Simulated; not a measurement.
# Cs2Br6Nb, PBE: a self-consistent calculation at fixed positions

Program: an electronic-structure code (development build), plane waves with its own PAW datasets. The cell is a known structure type with other elements put in, then strained and with its atoms displaced. It was generated, and needn't be a real material.

## Input

Lengths are in Å, energies in eV and positions fractional. Keys for the starting density, mixing and convergence are left out.

```yaml
crystal:
  lattice:
    - [-0.008944, 5.304262, 5.315312]
    - [5.382519, 0.008381, 5.297987]
    - [5.467335, 5.371753, -0.076436]
  atoms:
    - { symbol: Cs, position: [0.259278, 0.245374, 0.244655] }
    - { symbol: Cs, position: [0.742687, 0.747327, 0.746324] }
    - { symbol: Br, position: [0.741782, 0.271651, 0.221982] }
    - { symbol: Br, position: [0.225389, 0.743219, 0.258813] }
    - { symbol: Br, position: [0.244952, 0.7629, 0.758022] }
    - { symbol: Br, position: [0.7679, 0.240964, 0.74341] }
    - { symbol: Br, position: [0.27007, 0.244297, 0.748734] }
    - { symbol: Br, position: [0.754102, 0.746578, 0.242316] }
    - { symbol: Nb, position: [0.01998, 0.988085, 0.019341] }
kpoints:
  mp_grid: { grid: [3, 3, 3], shift: [0.5, 0.5, 0.0] }
magnetization:
  spin_polarized: false
scf:
  occupations: { method: fermi_dirac, width: 0.0101 }
  lower_state_search: "off"
hamiltonian:
  pseudopotentials: { kind: paw }
  xc: pbe
basis:
  ecutwfc: 420
```

## Result

- Free energy: -32604.4336 eV per cell, -3622.7148 eV per atom (its zero depends on the PAW datasets)
- Energy extrapolated to zero smearing: -32604.4296 eV per cell
- Valence electrons: 73
- k-points at the start of the run: 14
- Spin: not polarised

Electrons near each atom are the smooth valence density's integral over a sphere (radii in Å: Cs 1.40, Br 1.40, Nb 1.40). The spheres may overlap, only waves up to 11 Å⁻¹ are summed, and the values aren't ionic charges.

| Atom | Electrons |
|---|---|
| Cs 1 | 6.69 |
| Cs 2 | 6.69 |
| Br 3 | 6.07 |
| Br 4 | 6.16 |
| Br 5 | 6.08 |
| Br 6 | 6.06 |
| Br 7 | 6.06 |
| Br 8 | 6.06 |
| Nb 9 | 11.07 |

Long-wave Fourier components of the smooth valence density, as its integral over the cell times exp(-iG·r), in electrons:

| h k l | d, Å | Re | Im |
|---|---|---|---|
| 0 0 1 | 6.287 | 11.8 | -1.05 |
| 1 0 0 | 6.183 | 10.8 | -1.11 |
| 1 1 1 | 6.169 | 12.4 | -1.57 |
| 0 1 0 | 6.157 | 10.6 | 0.72 |
| 0 1 1 | 5.428 | 8.64 | 0.46 |
| 1 1 0 | 5.344 | 8.42 | -0.19 |
| 1 0 1 | 5.333 | 8.27 | -2.33 |
| 1 0 -1 | 3.842 | 8.83 | 0.90 |
| 1 1 2 | 3.831 | 8.73 | -2.65 |
| 0 1 -1 | 3.796 | 8.49 | -0.21 |
| 1 -1 0 | 3.778 | 8.73 | -3.74 |
| 1 2 1 | 3.776 | 8.70 | 1.52 |
| 2 1 1 | 3.755 | 8.57 | -1.70 |
| 0 1 2 | 3.295 | 5.26 | -1.27 |

This state isn't known to be the ground state.
